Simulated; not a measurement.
# SeRb2, r2SCAN: a self-consistent calculation at fixed positions

Program: an electronic-structure code (development build), plane waves with its own PAW datasets. The cell is a known structure type with other elements put in, then strained and with its atoms displaced. It was generated, and needn't be a real material.

## Input

Lengths are in Å, energies in eV and positions fractional. Keys for the starting density, mixing and convergence are left out.

```yaml
crystal:
  lattice:
    - [0.008431, 3.896112, 3.934096]
    - [3.910983, 0.001726, 3.9408]
    - [3.907176, 3.89901, 0.005533]
  atoms:
    - { symbol: Se, position: [0.988912, 0.044293, 0.033457] }
    - { symbol: Rb, position: [0.295994, 0.216455, 0.236575] }
    - { symbol: Rb, position: [0.707951, 0.795448, 0.713795] }
kpoints:
  mp_grid: { grid: [4, 4, 4], shift: [0.0, 0.5, 0.0] }
magnetization:
  spin_polarized: false
scf:
  occupations: { method: fermi_dirac }
  lower_state_search: "off"
hamiltonian:
  pseudopotentials: { kind: paw }
  xc: r2scan
basis:
  ecutwfc: 500
```

## Result

- Free energy: -12037.4939 eV per cell, -4012.4980 eV per atom (its zero depends on the PAW datasets)
- Energy extrapolated to zero smearing: -12037.4939 eV per cell
- Valence electrons: 34
- k-points at the start of the run: 32
- Spin: not polarised

Electrons near each atom are the smooth valence density's integral over a sphere (radii in Å: Se 1.40, Rb 1.40). The spheres may overlap, only waves up to 11 Å⁻¹ are summed, and the values aren't ionic charges.

| Atom | Electrons |
|---|---|
| Se 1 | 15.09 |
| Rb 2 | 7.51 |
| Rb 3 | 7.50 |

Long-wave Fourier components of the smooth valence density, as the integral over the cell of the density times exp(-iG·r), in electrons:

| h k l | d, Å | Re | Im |
|---|---|---|---|
| 1 1 1 | 4.523 | 13.7 | -5.45 |
| 0 1 0 | 4.521 | 16.1 | -3.88 |
| 0 0 1 | 4.515 | 12.5 | -3.00 |
| 1 0 0 | 4.510 | 10.3 | 0.99 |
| 1 1 0 | 3.935 | 1.52 | -2.10 |
| 0 1 1 | 3.905 | 0.55 | -7.22 |
| 1 0 1 | 3.897 | 2.44 | -3.23 |
| 1 2 1 | 2.776 | 15.3 | -6.11 |
| 0 1 -1 | 2.769 | 17.2 | -2.04 |
| 2 1 1 | 2.768 | 16.5 | -2.86 |
| 1 0 -1 | 2.767 | 17.1 | 1.63 |
| 1 1 2 | 2.760 | 15.4 | -4.15 |
| 1 -1 0 | 2.757 | 16.0 | 3.65 |
| 2 2 1 | 2.371 | 6.54 | -5.36 |

This state isn't known to be the ground state.
